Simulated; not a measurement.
# Mg2Ce2, r2SCAN: a self-consistent calculation at fixed positions

Program: an electronic-structure code (development build), plane waves with its own PAW datasets. The cell matches entry 9008818 of the Crystallography Open Database, at 1.027 times its volume per atom.

## Input

Lengths are in Å, energies in eV and positions fractional. Keys for the starting density, mixing and convergence are left out.

```yaml
crystal:
  lattice:
    - [3.93283374, 0.0, 0.0]
    - [0.0, 7.86566748, 0.0]
    - [0.0, 0.0, 3.93283374]
  atoms:
    - { symbol: Mg, position: [0.0, 0.0, 0.0] }
    - { symbol: Mg, position: [0.0, 0.5, 0.0] }
    - { symbol: Ce, position: [0.5, 0.25, 0.5], spin: 1.0 }
    - { symbol: Ce, position: [0.5, 0.75, 0.5], spin: -1.0 }
kpoints:
  mp_grid: { grid: [5, 3, 5], shift: [0.0, 0.5, 0.0] }
magnetization:
  spin_polarized: true
scf:
  occupations: { method: fermi_dirac }
hamiltonian:
  pseudopotentials: { kind: paw }
  xc: r2scan
basis:
  ecutwfc: 500
```

## Result

- Free energy: -17032.3634 eV per cell, -4258.0909 eV per atom (its zero depends on the PAW datasets)
- Energy extrapolated to zero smearing: -17032.2875 eV per cell
- Valence electrons: 44
- k-points at the start of the run: 38 (the crystal's symmetry wasn't imposed)
- Spin: collinear
- Total spin moment of the cell: about 0.0 μB

Electrons near each atom are the smooth valence density's integral over a sphere (radii in Å: Mg 1.40, Ce 1.40). The spheres may overlap, only waves up to 11 Å⁻¹ are summed, and the values aren't ionic charges. The spin moments are the program's own, from other spheres that don't overlap.

| Atom | Electrons | Spin moment, μB |
|---|---|---|
| Mg 1 | 8.91 | 0.00 |
| Mg 2 | 8.91 | 0.00 |
| Ce 3 | 9.29 | 1.19 |
| Ce 4 | 9.29 | -1.19 |

Long-wave Fourier components of the smooth valence density, as its integral over the cell times exp(-iG·r), in electrons:

| h k l | d, Å | Re | Im |
|---|---|---|---|
| 0 0 1 | 3.933 | 2.77 | 0.00 |
| 0 2 0 | 3.933 | 2.73 | 0.00 |
| 1 0 0 | 3.933 | 2.77 | 0.00 |
| 0 2 1 | 2.781 | 21.5 | 0.00 |
| 0 2 -1 | 2.781 | 21.5 | 0.00 |
| 1 0 1 | 2.781 | 21.5 | 0.00 |
| 1 0 -1 | 2.781 | 21.5 | 0.00 |
| 1 2 0 | 2.781 | 21.5 | 0.00 |
| 1 -2 0 | 2.781 | 21.5 | 0.00 |
| 1 2 1 | 2.271 | 7.17 | 0.00 |
| 1 2 -1 | 2.271 | 7.22 | 0.00 |
| 1 -2 1 | 2.271 | 7.17 | 0.00 |
| 1 -2 -1 | 2.271 | 7.22 | 0.00 |
| 0 0 2 | 1.966 | 14.4 | 0.00 |

This state isn't known to be the ground state. An open f shell has many self-consistent states, and a run often ends in a higher one.
